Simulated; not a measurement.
# BrSmBi2O4, a composed functional: a self-consistent calculation at fixed positions

Program: an electronic-structure code (development build), plane waves with its own PAW datasets. The cell is strained, with displaced atoms. It was generated, and needn't be a real material.

## Input

Lengths are in Å, energies in eV and positions fractional. Keys for the starting density, mixing and convergence are left out.

```yaml
crystal:
  lattice:
    - [3.7976, 0.016902, 0.01525]
    - [0.016902, 3.821224, -0.00651]
    - [0.035875, -0.015314, 8.940907]
  atoms:
    - { symbol: Br, position: [0.996804, 0.992466, 0.500547] }
    - { symbol: Sm, position: [0.0209, 0.011116, 0.000951] }
    - { symbol: Bi, position: [0.493775, 0.490063, 0.730189] }
    - { symbol: Bi, position: [0.536257, 0.572303, 0.261654] }
    - { symbol: O, position: [0.468395, 0.026748, 0.834463] }
    - { symbol: O, position: [0.989969, 0.485113, 0.834356] }
    - { symbol: O, position: [0.501533, 0.026971, 0.145593] }
    - { symbol: O, position: [0.006816, 0.50283, 0.137388] }
kpoints:
  mp_grid: { grid: [5, 5, 2], shift: [0.0, 0.0, 0.5] }
magnetization:
  spin_polarized: false
scf:
  occupations: { method: gaussian, width: 0.2381 }
  lower_state_search: standard
hamiltonian:
  pseudopotentials: { kind: paw }
  xc: { exchange: r2scan, correlation: pbesol }
basis:
  ecutwfc: 500
```

## Result

- Free energy: -38200.1347 eV per cell, -4775.0168 eV per atom (its zero depends on the PAW datasets)
- Energy extrapolated to zero smearing: -38200.0124 eV per cell
- Valence electrons: 77
- k-points at the start of the run: 25
- Spin: not polarised

Electrons near each atom are the smooth valence density's integral over a sphere (radii in Å: Br 1.40, Sm 1.40, Bi 1.40, O 0.95). The spheres may overlap, only waves up to 11 Å⁻¹ are summed, and the values aren't ionic charges.

| Atom | Electrons |
|---|---|
| Br 1 | 6.15 |
| Sm 2 | 13.89 |
| Bi 3 | 13.00 |
| Bi 4 | 12.86 |
| O 5 | 5.86 |
| O 6 | 5.84 |
| O 7 | 5.85 |
| O 8 | 5.83 |

Long-wave Fourier components of the smooth valence density, as its integral over the cell times exp(-iG·r), in electrons:

| h k l | d, Å | Re | Im |
|---|---|---|---|
| 0 0 1 | 8.941 | 18.8 | 0.93 |
| 0 0 2 | 4.470 | -12.0 | -2.37 |
| 0 1 0 | 3.821 | -3.73 | 0.97 |
| 1 0 0 | 3.797 | -4.29 | -0.37 |
| 0 1 -1 | 3.518 | 2.87 | -1.17 |
| 0 1 1 | 3.509 | 12.8 | -3.28 |
| 1 0 1 | 3.505 | 11.1 | -1.90 |
| 1 0 -1 | 3.485 | 5.51 | -1.92 |
| 0 0 3 | 2.980 | -6.74 | -3.75 |
| 0 1 -2 | 2.910 | 25.1 | -3.44 |
| 1 0 2 | 2.906 | 26.2 | -1.41 |
| 0 1 2 | 2.900 | 24.5 | -1.60 |
| 1 0 -2 | 2.883 | 25.9 | -2.77 |
| 1 1 0 | 2.706 | 5.45 | -4.88 |

This state isn't known to be the ground state.
